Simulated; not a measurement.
# NdInFe4, r2SCAN: a self-consistent calculation at fixed positions

Program: an electronic-structure code (development build), plane waves with its own PAW datasets. The cell is a known structure type with other elements put in, then strained and with its atoms displaced. It was generated, and needn't be a real material.

## Input

Lengths are in Å, energies in eV and positions fractional. Keys for the starting density, mixing and convergence are left out.

```yaml
crystal:
  lattice:
    - [0.02332, 3.801895, 3.755479]
    - [3.660215, 0.145153, 3.633646]
    - [3.698827, 3.718673, 0.106541]
  atoms:
    - { symbol: Nd, position: [0.761775, 0.714805, 0.736909], spin: 3.0 }
    - { symbol: In, position: [0.999149, 0.996501, 0.007736] }
    - { symbol: Fe, position: [0.370474, 0.360254, 0.387629], spin: -4.0 }
    - { symbol: Fe, position: [0.866456, 0.396961, 0.363402], spin: 4.0 }
    - { symbol: Fe, position: [0.371479, 0.350198, 0.879855], spin: -4.0 }
    - { symbol: Fe, position: [0.397027, 0.87901, 0.366902], spin: 4.0 }
kpoints:
  mp_grid: { grid: [4, 5, 4], shift: [0.5, 0.5, 0.0] }
magnetization:
  spin_polarized: true
scf:
  occupations: { method: fermi_dirac }
hamiltonian:
  pseudopotentials: { kind: paw }
  xc: r2scan
basis:
  ecutwfc: 500
```

## Result

- Free energy: -30900.1127 eV per cell, -5150.0188 eV per atom (its zero depends on the PAW datasets)
- Energy extrapolated to zero smearing: -30900.0292 eV per cell
- Valence electrons: 91
- k-points at the start of the run: 40
- Spin: collinear
- Total spin moment of the cell: about -6.9 μB

Electrons near each atom are the smooth valence density's integral over a sphere (radii in Å: Nd 1.40, In 1.40, Fe 1.40). The spheres may overlap, only waves up to 11 Å⁻¹ are summed, and the values aren't ionic charges. The spin moments are the program's own, from other spheres that don't overlap.

| Atom | Electrons | Spin moment, μB |
|---|---|---|
| Nd 1 | 11.74 | 3.32 |
| In 2 | 11.59 | 0.08 |
| Fe 3 | 15.60 | -2.79 |
| Fe 4 | 15.60 | -2.81 |
| Fe 5 | 15.61 | -2.80 |
| Fe 6 | 15.66 | -2.77 |

Long-wave Fourier components of the smooth valence density, as its integral over the cell times exp(-iG·r), in electrons:

| h k l | d, Å | Re | Im |
|---|---|---|---|
| 1 1 1 | 4.337 | -6.80 | 9.68 |
| 1 0 0 | 4.301 | -9.86 | -8.16 |
| 0 0 1 | 4.172 | -9.24 | -10.8 |
| 0 1 0 | 4.114 | -9.71 | -10.7 |
| 1 0 1 | 3.682 | 3.93 | -0.41 |
| 0 1 1 | 3.667 | 3.64 | -2.63 |
| 1 1 0 | 3.636 | -6.15 | -1.04 |
| 2 1 1 | 2.672 | 11.9 | -1.31 |
| 1 1 2 | 2.621 | 11.9 | 0.35 |
| 1 0 -1 | 2.588 | 11.6 | -1.67 |
| 1 -1 0 | 2.576 | 11.8 | -4.49 |
| 1 2 1 | 2.576 | 10.9 | 3.86 |
| 0 1 -1 | 2.510 | 11.2 | -0.35 |
| 2 1 2 | 2.266 | 14.9 | 19.8 |

This state isn't known to be the ground state. An open f shell has many self-consistent states, and a run often ends in a higher one.
